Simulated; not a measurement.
# K2H8Si2, PBE: a self-consistent calculation at fixed positions

Program: an electronic-structure code (development build), plane waves with its own PAW datasets. The cell is a known structure type with other elements put in, then strained and with its atoms displaced. It was generated, and needn't be a real material.

## Input

Lengths are in Å, energies in eV and positions fractional. Keys for the starting density, mixing and convergence are left out.

```yaml
crystal:
  lattice:
    - [4.961189, -0.002372, -0.016138]
    - [-0.002372, 4.856501, -0.031728]
    - [-0.02264, -0.044512, 6.927945]
  atoms:
    - { symbol: K, position: [0.743873, 0.243354, 0.252291] }
    - { symbol: K, position: [0.244559, 0.755325, 0.756595] }
    - { symbol: H, position: [0.239034, 0.546454, 0.153856] }
    - { symbol: H, position: [0.979009, 0.247899, 0.653388] }
    - { symbol: H, position: [0.255731, 0.944106, 0.139339] }
    - { symbol: H, position: [0.556563, 0.249861, 0.637129] }
    - { symbol: H, position: [0.741254, 0.460139, 0.846512] }
    - { symbol: H, position: [0.445912, 0.756066, 0.353878] }
    - { symbol: H, position: [0.745096, 0.029858, 0.846261] }
    - { symbol: H, position: [0.037111, 0.74416, 0.353426] }
    - { symbol: Si, position: [0.771877, 0.234048, 0.757972] }
    - { symbol: Si, position: [0.247644, 0.75901, 0.249762] }
kpoints:
  mp_grid: { grid: [4, 4, 3], shift: [0.0, 0.5, 0.5] }
magnetization:
  spin_polarized: false
scf:
  occupations: { method: fermi_dirac }
  lower_state_search: "off"
hamiltonian:
  pseudopotentials: { kind: paw }
  xc: pbe
basis:
  ecutwfc: 420
```

## Result

- Free energy: -4465.0245 eV per cell, -372.0854 eV per atom (its zero depends on the PAW datasets)
- Energy extrapolated to zero smearing: -4464.9459 eV per cell
- Valence electrons: 34
- k-points at the start of the run: 24
- Spin: not polarised

Electrons near each atom are the smooth valence density's integral over a sphere (radii in Å: K 1.40, H 0.66, Si 1.40). The spheres may overlap, only waves up to 11 Å⁻¹ are summed, and the values aren't ionic charges.

| Atom | Electrons |
|---|---|
| K 1 | 7.85 |
| K 2 | 7.85 |
| H 3 | 0.91 |
| H 4 | 0.87 |
| H 5 | 0.93 |
| H 6 | 0.81 |
| H 7 | 0.87 |
| H 8 | 0.91 |
| H 9 | 0.93 |
| H 10 | 0.86 |
| Si 11 | 5.08 |
| Si 12 | 5.26 |

Long-wave Fourier components of the smooth valence density, as its integral over the cell times exp(-iG·r), in electrons:

| h k l | d, Å | Re | Im |
|---|---|---|---|
| 0 0 1 | 6.927 | 0.30 | 0.04 |
| 1 0 0 | 4.961 | 0.38 | -0.14 |
| 0 1 0 | 4.856 | 0.90 | 0.14 |
| 1 0 -1 | 4.046 | -5.05 | -0.97 |
| 1 0 1 | 4.021 | 5.13 | 0.38 |
| 0 1 -1 | 4.001 | 5.15 | 0.27 |
| 0 1 1 | 3.952 | -5.01 | 0.50 |
| 1 -1 0 | 3.472 | -16.1 | -0.06 |
| 1 1 0 | 3.469 | 15.9 | 0.34 |
| 0 0 2 | 3.464 | -16.1 | 0.74 |
| 1 1 -1 | 3.119 | -0.35 | -0.07 |
| 1 -1 1 | 3.110 | -0.24 | 0.40 |
| 1 -1 -1 | 3.098 | -0.14 | -0.32 |
| 1 1 1 | 3.084 | 0.71 | -0.17 |

This state isn't known to be the ground state.
